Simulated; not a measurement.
# KClHGeGaIn, r2SCAN: a self-consistent calculation at fixed positions

Program: an electronic-structure code (development build), plane waves with its own PAW datasets. The cell is a stack of two films. It was generated, and needn't be a real material.

## Input

Lengths are in Å, energies in eV and positions fractional. Keys for the starting density, mixing and convergence are left out.

```yaml
crystal:
  lattice:
    - [4.188272, -0.013402, 0.036422]
    - [2.10574, -3.847123, -0.047523]
    - [0.074311, 0.154862, 9.085373]
  atoms:
    - { symbol: K, position: [0.366301, 0.614932, 0.343993] }
    - { symbol: Cl, position: [0.739699, 0.899279, 0.119983] }
    - { symbol: H, position: [0.787628, 0.459559, 0.844792] }
    - { symbol: Ge, position: [0.470943, 0.081713, 0.580248] }
    - { symbol: Ga, position: [0.81286, 0.427364, 0.672421] }
    - { symbol: In, position: [0.127675, 0.759436, 0.840811] }
kpoints:
  mp_grid: { grid: [5, 5, 2], shift: [0.0, 0.5, 0.0] }
magnetization:
  spin_polarized: false
scf:
  occupations: { method: fermi_dirac }
  lower_state_search: "off"
hamiltonian:
  pseudopotentials: { kind: paw }
  xc: r2scan
basis:
  ecutwfc: 500
```

## Result

- Free energy: -16348.7941 eV per cell, -2724.7990 eV per atom (its zero depends on the PAW datasets)
- Energy extrapolated to zero smearing: -16348.7373 eV per cell
- Valence electrons: 57
- k-points at the start of the run: 26
- Spin: not polarised

Electrons near each atom are the smooth valence density's integral over a sphere (radii in Å: K 1.40, Cl 1.28, H 0.66, Ge 1.40, Ga 1.40, In 1.40). The spheres may overlap, only waves up to 11 Å⁻¹ are summed, and the values aren't ionic charges.

| Atom | Electrons |
|---|---|
| K 1 | 7.86 |
| Cl 2 | 6.18 |
| H 3 | 0.69 |
| Ge 4 | 12.89 |
| Ga 5 | 12.31 |
| In 6 | 11.27 |

Long-wave Fourier components of the smooth valence density, as its integral over the cell times exp(-iG·r), in electrons:

| h k l | d, Å | Re | Im |
|---|---|---|---|
| 0 0 1 | 9.080 | -10.2 | 16.9 |
| 0 0 2 | 4.540 | -6.48 | -8.36 |
| 0 1 0 | 3.839 | -0.61 | 5.68 |
| 1 1 0 | 3.687 | 0.07 | 2.55 |
| 1 0 0 | 3.666 | -4.72 | 1.90 |
| 0 1 -1 | 3.580 | -3.36 | 13.3 |
| 0 1 1 | 3.493 | 5.04 | 8.32 |
| 1 0 1 | 3.437 | 9.22 | 6.77 |
| 1 1 -1 | 3.418 | 0.92 | 7.64 |
| 1 1 1 | 3.414 | 12.5 | 4.37 |
| 1 0 -1 | 3.363 | 15.4 | -6.65 |
| 0 0 3 | 3.027 | 2.84 | 6.01 |
| 0 1 -2 | 2.982 | 25.7 | 2.29 |
| 1 0 2 | 2.897 | 8.29 | 4.95 |

This state isn't known to be the ground state.
